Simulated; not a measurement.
# MnSb2O6F, r2SCAN +U: a self-consistent calculation at fixed positions

Program: an electronic-structure code (development build), plane waves with its own PAW datasets. The cell is a crystal's, with a point defect. It was generated, and needn't be a real material.

## Input

Lengths are in Å, energies in eV and positions fractional. Keys for the starting density, mixing and convergence are left out.

```yaml
crystal:
  lattice:
    - [5.248009, -0.052667, -0.021057]
    - [-2.669611, 4.654496, 0.003663]
    - [-0.018858, -0.0071, 4.615626]
  atoms:
    - { symbol: Mn, position: [0.000973, 0.006836, 5.7e-05], spin: 4.5 }
    - { symbol: Sb, position: [0.301303, 0.651847, 0.485188], spin: 0.0 }
    - { symbol: Sb, position: [0.711212, 0.369131, 0.540833], spin: 0.0 }
    - { symbol: O, position: [0.353024, 0.983549, 0.241601], spin: 0.0 }
    - { symbol: O, position: [0.018406, 0.39308, 0.206081], spin: 0.0 }
    - { symbol: O, position: [0.631519, 0.645014, 0.242617], spin: 0.0 }
    - { symbol: O, position: [0.976687, 0.624433, 0.764077], spin: 0.0 }
    - { symbol: O, position: [0.632507, 0.012602, 0.679519], spin: 0.0 }
    - { symbol: O, position: [0.356298, 0.418364, 0.703154], spin: 0.0 }
    - { symbol: F, position: [0.269025, 0.610231, 0.045568], spin: 0.0 }
kpoints:
  mp_grid: { grid: [4, 4, 4], shift: [0.5, 0.5, 0.5] }
magnetization:
  spin_polarized: true
scf:
  occupations: { method: fermi_dirac, width: 0.0184 }
hamiltonian:
  pseudopotentials: { kind: paw }
  xc: r2scan
  hubbard:
    projectors: all-electron-ortho-atomic
    sites:
      - { species: Mn, l: d, u_eff: 3.85 }
      - { species: O, l: p, u_eff: 0.0 }
    v: [{ species: [Mn, O], l: [d, p], v: 0.5, r_cut: 2.649 }]
basis:
  ecutwfc: 500
```

## Result

- Free energy: -21108.6176 eV per cell, -2110.8618 eV per atom (its zero depends on the PAW datasets)
- Energy extrapolated to zero smearing: -21108.6176 eV per cell
- Valence electrons: 88
- k-points at the start of the run: 32
- Spin: collinear
- Total spin moment of the cell: about 4.0 μB

Electrons near each atom are the smooth valence density's integral over a sphere (radii in Å: Mn 1.40, Sb 1.40, O 0.95, F 0.96). The spheres may overlap, only waves up to 11 Å⁻¹ are summed, and the values aren't ionic charges. The spin moments are the program's own, from other spheres that don't overlap.

| Atom | Electrons | Spin moment, μB |
|---|---|---|
| Mn 1 | 13.72 | 4.33 |
| Sb 2 | 14.49 | 0.00 |
| Sb 3 | 14.18 | -0.02 |
| O 4 | 5.69 | -0.03 |
| O 5 | 5.89 | -0.18 |
| O 6 | 5.70 | -0.04 |
| O 7 | 5.96 | -0.02 |
| O 8 | 5.84 | -0.04 |
| O 9 | 5.92 | 0.01 |
| F 10 | 6.95 | -0.32 |

Long-wave Fourier components of the smooth valence density, as its integral over the cell times exp(-iG·r), in electrons:

| h k l | d, Å | Re | Im |
|---|---|---|---|
| 0 1 0 | 4.628 | -11.9 | 6.66 |
| 0 0 1 | 4.615 | -5.32 | -0.63 |
| 1 -1 0 | 4.604 | -8.03 | 6.98 |
| 1 0 0 | 4.526 | 1.88 | -6.33 |
| 0 1 -1 | 3.273 | 12.0 | 3.89 |
| 1 -1 -1 | 3.269 | 14.2 | 3.50 |
| 0 1 1 | 3.263 | 20.2 | 1.31 |
| 1 -1 1 | 3.251 | 20.3 | 3.42 |
| 1 0 -1 | 3.245 | 24.3 | -6.41 |
| 1 0 1 | 3.218 | 12.9 | -5.30 |
| 1 -2 0 | 2.683 | 17.1 | -2.29 |
| 1 1 0 | 2.637 | 16.1 | 1.53 |
| 2 -1 0 | 2.624 | 19.4 | 0.43 |
| 1 -2 -1 | 2.321 | 16.9 | -1.41 |

This state isn't known to be the ground state.
